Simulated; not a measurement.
# Zn2W2O8, r2SCAN: a self-consistent calculation at fixed positions

Program: an electronic-structure code (development build), plane waves with its own PAW datasets. The cell is a slab in vacuum. It was generated, and needn't be a real material.

## Input

Lengths are in Å, energies in eV and positions fractional. Keys for the starting density, mixing and convergence are left out.

```yaml
crystal:
  lattice:
    - [4.967584, 0.0, 0.0]
    - [-0.003667, -5.662389, 0.0]
    - [0.0, 0.0, 20.67841608]
  atoms:
    - { symbol: Zn, position: [0.249133, 0.697452, 0.58894337] }
    - { symbol: Zn, position: [0.753929, 0.331858, 0.58787589] }
    - { symbol: W, position: [0.250301, 0.201223, 0.4682292] }
    - { symbol: W, position: [0.748107, 0.830338, 0.47200226] }
    - { symbol: O, position: [0.393783, 0.3975, 0.53071195] }
    - { symbol: O, position: [0.092608, 0.390131, 0.41105663] }
    - { symbol: O, position: [0.596517, 0.607608, 0.41271532] }
    - { symbol: O, position: [0.899978, 0.627977, 0.52807413] }
    - { symbol: O, position: [0.431503, 0.914245, 0.51826416] }
    - { symbol: O, position: [0.080942, 0.899667, 0.4200336] }
    - { symbol: O, position: [0.574906, 0.098452, 0.42283152] }
    - { symbol: O, position: [0.946799, 0.11587, 0.52385268] }
kpoints:
  mp_grid: { grid: [4, 3, 1], shift: [0.5, 0.0, 0.0] }
magnetization:
  spin_polarized: false
scf:
  occupations: { method: methfessel_paxton, width: 0.0303 }
  lower_state_search: "off"
hamiltonian:
  pseudopotentials: { kind: paw }
  xc: r2scan
efield:
  axis: 3
  dipole_correction: true
basis:
  ecutwfc: 500
```

## Result

- Free energy: -31988.9195 eV per cell, -2665.7433 eV per atom (its zero depends on the PAW datasets)
- Energy extrapolated to zero smearing: -31988.9190 eV per cell
- Valence electrons: 100
- k-points at the start of the run: 6
- Spin: not polarised

Electrons near each atom are the smooth valence density's integral over a sphere (radii in Å: Zn 1.40, W 1.40, O 0.95). The spheres may overlap, only waves up to 11 Å⁻¹ are summed, and the values aren't ionic charges.

| Atom | Electrons |
|---|---|
| Zn 1 | 10.91 |
| Zn 2 | 10.96 |
| W 3 | 13.34 |
| W 4 | 13.25 |
| O 5 | 5.74 |
| O 6 | 5.61 |
| O 7 | 5.46 |
| O 8 | 5.78 |
| O 9 | 5.80 |
| O 10 | 5.58 |
| O 11 | 5.68 |
| O 12 | 5.77 |

Long-wave Fourier components of the smooth valence density, as its integral over the cell times exp(-iG·r), in electrons:

| h k l | d, Å | Re | Im |
|---|---|---|---|
| 0 0 1 | 20.678 | -91.4 | -0.99 |
| 0 0 2 | 10.339 | 68.3 | 2.11 |
| 0 0 3 | 6.893 | -38.3 | -3.17 |
| 0 1 0 | 5.662 | 1.09 | -0.27 |
| 0 1 1 | 5.461 | -3.14 | -5.80 |
| 0 1 -1 | 5.461 | -1.77 | 6.48 |
| 0 0 4 | 5.170 | 9.88 | 3.73 |
| 1 0 0 | 4.968 | 0.49 | -0.77 |
| 0 1 2 | 4.966 | 7.04 | 10.3 |
| 0 1 -2 | 4.966 | 4.78 | -11.4 |
| 1 0 1 | 4.830 | -0.53 | 0.85 |
| 1 0 -1 | 4.830 | -0.18 | 0.41 |
| 1 0 2 | 4.478 | 0.36 | -0.74 |
| 1 0 -2 | 4.478 | -0.29 | 0.21 |

This state isn't known to be the ground state.
